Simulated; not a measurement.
# Ag3Ho3Sn3, PBE: a self-consistent calculation at fixed positions

Program: an electronic-structure code (development build), plane waves with its own PAW datasets. The cell is a known structure type with other elements put in, then strained and with its atoms displaced. It was generated, and needn't be a real material.

## Input

Lengths are in Å, energies in eV and positions fractional. Keys for the starting density, mixing and convergence are left out.

```yaml
crystal:
  lattice:
    - [7.766313, 0.058026, -0.153332]
    - [-3.832904, 6.587692, -0.052068]
    - [-0.081978, -0.079474, 4.016497]
  atoms:
    - { symbol: Ag, position: [0.334477, 0.657224, 0.022409] }
    - { symbol: Ag, position: [0.680997, 0.305272, 0.007734] }
    - { symbol: Ho, position: [0.610671, 0.005924, 0.512361] }
    - { symbol: Ho, position: [0.41177, 0.384973, 0.499109] }
    - { symbol: Ho, position: [0.996527, 0.591059, 0.526768] }
    - { symbol: Ag, position: [0.001281, 0.986497, 0.576114] }
    - { symbol: Sn, position: [0.236919, 0.957688, 0.01638] }
    - { symbol: Sn, position: [0.698128, 0.707471, 0.953993] }
    - { symbol: Sn, position: [0.005199, 0.261026, 0.928486] }
kpoints:
  mp_grid: { grid: [3, 3, 5], shift: [0.0, 0.5, 0.0] }
magnetization:
  spin_polarized: false
scf:
  occupations: { method: fermi_dirac }
  lower_state_search: "off"
hamiltonian:
  pseudopotentials: { kind: paw }
  xc: pbe
basis:
  ecutwfc: 420
```

## Result

- Free energy: -74798.2334 eV per cell, -8310.9148 eV per atom (its zero depends on the PAW datasets)
- Energy extrapolated to zero smearing: -74797.1748 eV per cell
- Valence electrons: 162
- k-points at the start of the run: 23
- Spin: not polarised

Electrons near each atom are the smooth valence density's integral over a sphere (radii in Å: Ag 1.40, Ho 1.40, Sn 1.40). The spheres may overlap, only waves up to 11 Å⁻¹ are summed, and the values aren't ionic charges.

| Atom | Electrons |
|---|---|
| Ag 1 | 18.25 |
| Ag 2 | 18.23 |
| Ho 3 | 18.99 |
| Ho 4 | 18.96 |
| Ho 5 | 18.99 |
| Ag 6 | 18.33 |
| Sn 7 | 12.37 |
| Sn 8 | 12.36 |
| Sn 9 | 12.42 |

Long-wave Fourier components of the smooth valence density, as its integral over the cell times exp(-iG·r), in electrons:

| h k l | d, Å | Re | Im |
|---|---|---|---|
| 1 0 0 | 6.734 | -0.99 | 2.21 |
| 1 -1 0 | 6.653 | -5.06 | 0.50 |
| 0 1 0 | 6.612 | -1.53 | -0.48 |
| 0 0 1 | 4.012 | -2.54 | 14.1 |
| 2 -1 0 | 3.881 | 5.43 | -18.1 |
| 1 1 0 | 3.856 | 17.6 | 12.3 |
| 1 -2 0 | 3.810 | 9.64 | 5.50 |
| 1 0 -1 | 3.532 | -4.40 | -14.8 |
| 0 1 -1 | 3.490 | -10.8 | -2.41 |
| 1 -1 -1 | 3.458 | -9.62 | -2.14 |
| 1 -1 1 | 3.414 | -14.6 | 12.3 |
| 0 1 1 | 3.372 | -9.08 | 7.23 |
| 1 0 1 | 3.367 | -14.5 | 10.0 |
| 2 0 0 | 3.367 | 14.8 | -6.92 |

This state isn't known to be the ground state.
